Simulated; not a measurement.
# Te4Nb4Sb2, r2SCANh: a self-consistent calculation at fixed positions

Program: an electronic-structure code (development build), plane waves with its own PAW datasets. The cell is a known structure type with other elements put in, at an estimated volume. It was generated, and needn't be a real material.

## Input

Lengths are in Å, energies in eV and positions fractional. Keys for the starting density, mixing and convergence are left out.

```yaml
crystal:
  lattice:
    - [6.977152, 0.0, 0.0]
    - [0.0, 3.411089, 0.0]
    - [-2.670069, 0.0, 9.665293]
  atoms:
    - { symbol: Te, position: [0.2783, 0.25, 0.9891] }
    - { symbol: Te, position: [0.7217, 0.75, 0.0109] }
    - { symbol: Nb, position: [0.6645, 0.25, 0.4802] }
    - { symbol: Nb, position: [0.3355, 0.75, 0.5198] }
    - { symbol: Sb, position: [0.9971, 0.25, 0.3378] }
    - { symbol: Sb, position: [0.0029, 0.75, 0.6622] }
    - { symbol: Te, position: [0.526, 0.25, 0.6933] }
    - { symbol: Te, position: [0.474, 0.75, 0.3067] }
    - { symbol: Nb, position: [0.8943, 0.25, 0.8857] }
    - { symbol: Nb, position: [0.1057, 0.75, 0.1143] }
kpoints:
  mp_grid: { grid: [2, 4, 1], shift: [0, 0, 0] }
magnetization:
  spin_polarized: false
scf:
  occupations: { method: fermi_dirac, width: 0.0763 }
hamiltonian:
  pseudopotentials: { kind: paw }
  xc: r2scanh
basis:
  ecutwfc: 500
```

## Result

The hybrid ran on the mesh above. Its free energy and density were then corrected to a 3×5×2 mesh, by adding the change that an r2SCAN run showed between the two meshes.

- Free energy: -59232.2068 eV per cell, -5923.2207 eV per atom (its zero depends on the PAW datasets)
- Valence electrons: 146
- k-points at the start of the run: 6
- Spin: not polarised

Electrons near each atom are the smooth valence density's integral over a sphere (radii in Å: Te 1.40, Nb 1.40, Sb 1.40). The spheres may overlap, only waves up to 11 Å⁻¹ are summed, and the values aren't ionic charges.

| Atom | Electrons |
|---|---|
| Te 1 | 14.43 |
| Te 2 | 14.43 |
| Nb 3 | 11.58 |
| Nb 4 | 11.58 |
| Sb 5 | 13.09 |
| Sb 6 | 13.09 |
| Te 7 | 14.55 |
| Te 8 | 14.55 |
| Nb 9 | 11.59 |
| Nb 10 | 11.59 |

Long-wave Fourier components of the smooth valence density, as its integral over the cell times exp(-iG·r), in electrons:

| h k l | d, Å | Re | Im |
|---|---|---|---|
| 0 0 1 | 9.665 | -1.01 | 0.00 |
| 1 0 0 | 6.725 | -0.24 | 0.00 |
| 1 0 -1 | 6.373 | 23.9 | 0.00 |
| 1 0 1 | 4.938 | 6.13 | 0.00 |
| 0 0 2 | 4.833 | 17.2 | 0.00 |
| 1 0 -2 | 4.539 | 6.38 | 0.00 |
| 1 0 2 | 3.507 | -11.3 | 0.00 |
| 2 0 -1 | 3.476 | -21.7 | 0.00 |
| 2 0 0 | 3.363 | 16.1 | 0.00 |
| 1 0 -3 | 3.264 | -3.83 | 0.00 |
| 0 0 3 | 3.222 | 34.2 | 0.00 |
| 0 1 1 | 3.217 | 11.7 | 0.00 |
| 0 1 -1 | 3.217 | -11.7 | 0.00 |
| 2 0 -2 | 3.187 | -30.5 | 0.00 |

This state isn't known to be the ground state.
